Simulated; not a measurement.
# Cd2Sn2Li4S8, r2SCAN: a self-consistent calculation at fixed positions

Program: an electronic-structure code (development build), plane waves with its own PAW datasets. The cell is a known structure type with other elements put in, at an estimated volume, with no exact symmetry. It was generated, and needn't be a real material.

## Input

Lengths are in Å, energies in eV and positions fractional. Keys for the starting density, mixing and convergence are left out.

```yaml
crystal:
  lattice:
    - [8.03377288, -0.13516189, -0.25673011]
    - [-0.11965707, 7.25465242, -0.02979665]
    - [-0.21131984, -0.02770415, 6.55030465]
  atoms:
    - { symbol: Cd, position: [0.991642, 0.851592, 0.364993] }
    - { symbol: Cd, position: [0.512958, 0.152186, 0.855498] }
    - { symbol: Sn, position: [0.495081, 0.825879, 0.344743] }
    - { symbol: Sn, position: [0.011248, 0.158979, 0.893627] }
    - { symbol: Li, position: [0.760916, 0.686128, 0.850592] }
    - { symbol: Li, position: [0.733321, 0.335184, 0.405904] }
    - { symbol: Li, position: [0.256615, 0.66905, 0.90289] }
    - { symbol: Li, position: [0.238111, 0.332196, 0.380686] }
    - { symbol: S, position: [0.985288, 0.873433, 0.790115] }
    - { symbol: S, position: [0.507834, 0.135398, 0.265566] }
    - { symbol: S, position: [0.73019, 0.666779, 0.236745] }
    - { symbol: S, position: [0.789158, 0.333368, 0.76016] }
    - { symbol: S, position: [0.269894, 0.70574, 0.274201] }
    - { symbol: S, position: [0.230055, 0.319486, 0.738044] }
    - { symbol: S, position: [0.507188, 0.832143, 0.714791] }
    - { symbol: S, position: [0.979112, 0.185997, 0.217702] }
kpoints:
  mp_grid: { grid: [3, 3, 3], shift: [0.0, 0.0, 0.0] }
magnetization:
  spin_polarized: false
scf:
  occupations: { method: fermi_dirac }
  lower_state_search: "off"
hamiltonian:
  pseudopotentials: { kind: paw }
  xc: r2scan
basis:
  ecutwfc: 500
```

## Result

- Free energy: -36693.3272 eV per cell, -2293.3329 eV per atom (its zero depends on the PAW datasets)
- Energy extrapolated to zero smearing: -36693.3272 eV per cell
- Valence electrons: 128
- k-points at the start of the run: 14
- Spin: not polarised

Electrons near each atom are the smooth valence density's integral over a sphere (radii in Å: Cd 1.40, Sn 1.40, Li 1.40, S 1.32). The spheres may overlap, only waves up to 11 Å⁻¹ are summed, and the values aren't ionic charges.

| Atom | Electrons |
|---|---|
| Cd 1 | 18.59 |
| Cd 2 | 18.62 |
| Sn 3 | 12.83 |
| Sn 4 | 12.80 |
| Li 5 | 2.80 |
| Li 6 | 2.74 |
| Li 7 | 2.51 |
| Li 8 | 2.62 |
| S 9 | 5.53 |
| S 10 | 5.41 |
| S 11 | 5.36 |
| S 12 | 5.42 |
| S 13 | 5.76 |
| S 14 | 5.38 |
| S 15 | 5.41 |
| S 16 | 5.54 |

Long-wave Fourier components of the smooth valence density, as the integral over the cell of the density times exp(-iG·r), in electrons:

| h k l | d, Å | Re | Im |
|---|---|---|---|
| 1 0 0 | 8.018 | 0.55 | 2.90 |
| 0 1 0 | 7.251 | 32.0 | 0.24 |
| 0 0 1 | 6.540 | 1.77 | -1.40 |
| 1 -1 0 | 5.471 | 0.21 | -3.97 |
| 1 1 0 | 5.290 | 0.87 | 4.74 |
| 1 0 -1 | 5.236 | -2.33 | 8.12 |
| 1 0 1 | 4.915 | -3.89 | -6.18 |
| 0 1 -1 | 4.881 | -29.1 | -24.3 |
| 0 1 1 | 4.833 | 32.7 | -25.2 |
| 1 -1 -1 | 4.273 | -5.46 | 6.70 |
| 1 1 -1 | 4.217 | 0.02 | 5.84 |
| 1 -1 1 | 4.123 | -1.80 | -3.68 |
| 1 1 1 | 4.016 | -5.90 | -9.08 |
| 2 0 0 | 4.009 | 42.5 | -0.10 |

This state isn't known to be the ground state.
